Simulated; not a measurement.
# BaSnAg2Se4, r2SCAN: a self-consistent calculation at fixed positions

Program: an electronic-structure code (development build), plane waves with its own PAW datasets. The cell is strained, with displaced atoms. It was generated, and needn't be a real material.

## Input

Lengths are in Å, energies in eV and positions fractional. Keys for the starting density, mixing and convergence are left out.

```yaml
crystal:
  lattice:
    - [-3.35118, 3.392005, 4.068837]
    - [3.332713, -3.614102, 4.252849]
    - [3.660096, 3.9072, -4.268609]
  atoms:
    - { symbol: Ba, position: [0.938562, 0.884898, 0.953618] }
    - { symbol: Sn, position: [0.487418, 0.502917, 0.00879] }
    - { symbol: Ag, position: [0.709487, 0.184609, 0.478265] }
    - { symbol: Ag, position: [0.284324, 0.751338, 0.453838] }
    - { symbol: Se, position: [0.533928, 0.489942, 0.368272] }
    - { symbol: Se, position: [0.173745, 0.085443, 0.619678] }
    - { symbol: Se, position: [0.552757, 0.941402, 0.043653] }
    - { symbol: Se, position: [0.857604, 0.483941, 0.966293] }
kpoints:
  mp_grid: { grid: [4, 4, 4], shift: [0.5, 0.5, 0.5] }
magnetization:
  spin_polarized: false
scf:
  occupations: { method: gaussian, width: 0.0822 }
  lower_state_search: "off"
hamiltonian:
  pseudopotentials: { kind: paw }
  xc: r2scan
basis:
  ecutwfc: 500
```

## Result

- Free energy: -49127.0396 eV per cell, -6140.8799 eV per atom (its zero depends on the PAW datasets)
- Energy extrapolated to zero smearing: -49127.0396 eV per cell
- Valence electrons: 126
- k-points at the start of the run: 32
- Spin: not polarised

Electrons near each atom are the smooth valence density's integral over a sphere (radii in Å: Ba 1.40, Sn 1.40, Ag 1.40, Se 1.40). The spheres may overlap, only waves up to 11 Å⁻¹ are summed, and the values aren't ionic charges.

| Atom | Electrons |
|---|---|
| Ba 1 | 7.52 |
| Sn 2 | 12.37 |
| Ag 3 | 18.15 |
| Ag 4 | 18.17 |
| Se 5 | 15.23 |
| Se 6 | 15.23 |
| Se 7 | 15.26 |
| Se 8 | 15.32 |

Long-wave Fourier components of the smooth valence density, as the integral over the cell of the density times exp(-iG·r), in electrons:

| h k l | d, Å | Re | Im |
|---|---|---|---|
| 0 1 -1 | 5.625 | -21.0 | -0.15 |
| 1 0 -1 | 5.346 | -3.82 | -0.56 |
| 0 1 0 | 5.340 | -2.23 | 1.63 |
| 1 0 0 | 5.333 | -24.4 | 7.54 |
| 0 0 1 | 5.259 | -6.88 | -7.19 |
| 1 -1 0 | 4.835 | -9.99 | -7.07 |
| 1 1 -1 | 4.156 | -49.5 | 12.5 |
| 1 -1 1 | 3.636 | 15.4 | 6.19 |
| 1 -1 -1 | 3.487 | 0.04 | -5.26 |
| 1 1 -2 | 3.326 | 23.2 | -26.7 |
| 0 2 -1 | 3.208 | 30.9 | 28.6 |
| 1 1 0 | 3.200 | 26.3 | -14.0 |
| 0 1 -2 | 3.155 | 7.17 | 30.8 |
| 2 0 -1 | 3.099 | 38.3 | 28.2 |

This state isn't known to be the ground state.
